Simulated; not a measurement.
# MnNaO2, PBE0: a self-consistent calculation at fixed positions

Program: an electronic-structure code (development build), plane waves with its own PAW datasets. The cell is a known structure type with other elements put in, at an estimated volume. It was generated, and needn't be a real material.

## Input

Lengths are in Å, energies in eV and positions fractional. Keys for the starting density, mixing and convergence are left out.

```yaml
crystal:
  lattice:
    - [1.502583, 2.60255, 0.0]
    - [-1.502583, 2.60255, 0.0]
    - [0.0, -1.73503, 5.473527]
  atoms:
    - { symbol: Mn, position: [0.5, 0.5, 0.5], spin: 4.5 }
    - { symbol: Na, position: [0.0, 0.0, 0.0] }
    - { symbol: O, position: [0.235, 0.235, 0.705] }
    - { symbol: O, position: [0.765, 0.765, 0.295] }
kpoints:
  mp_grid: { grid: [7, 7, 4], shift: [0, 0, 0] }
magnetization:
  spin_polarized: true
scf:
  occupations: { method: gaussian, width: 0.0707 }
hamiltonian:
  pseudopotentials: { kind: paw }
  xc: pbe0
basis:
  ecutwfc: 420
```

## Result

- Free energy: -6521.4587 eV per cell, -1630.3647 eV per atom (its zero depends on the PAW datasets)
- Energy extrapolated to zero smearing: -6521.4587 eV per cell
- Valence electrons: 36
- k-points at the start of the run: 60
- Spin: collinear
- Total spin moment of the cell: about 4.0 μB

Electrons near each atom are the smooth valence density's integral over a sphere (radii in Å: Mn 1.40, Na 1.40, O 0.95). The spheres may overlap, only waves up to 11 Å⁻¹ are summed, and the values aren't ionic charges. The spin moments are the program's own, from other spheres that don't overlap.

| Atom | Electrons | Spin moment, μB |
|---|---|---|
| Mn 1 | 14.62 | 3.50 |
| Na 2 | 8.51 | 0.00 |
| O 3 | 5.72 | 0.05 |
| O 4 | 5.72 | 0.05 |

Long-wave Fourier components of the smooth valence density, as the integral over the cell of the density times exp(-iG·r), in electrons:

| h k l | d, Å | Re | Im |
|---|---|---|---|
| 0 0 1 | 5.473 | -8.15 | 0.00 |
| 0 0 2 | 2.737 | 8.83 | 0.00 |
| 1 0 0 | 2.571 | -2.26 | 0.00 |
| 0 1 0 | 2.571 | -2.23 | 0.00 |
| 1 1 -1 | 2.571 | -2.23 | 0.00 |
| 1 0 -1 | 2.481 | 7.44 | 0.00 |
| 0 1 -1 | 2.481 | 7.45 | 0.00 |
| 1 1 0 | 2.481 | 7.45 | 0.00 |
| 1 0 1 | 2.198 | 20.4 | 0.00 |
| 0 1 1 | 2.198 | 20.2 | 0.00 |
| 1 1 -2 | 2.198 | 20.2 | 0.00 |
| 1 0 -2 | 2.040 | 0.60 | 0.00 |
| 0 1 -2 | 2.040 | 0.56 | 0.00 |
| 1 1 1 | 2.040 | 0.56 | 0.00 |

This state isn't known to be the ground state.
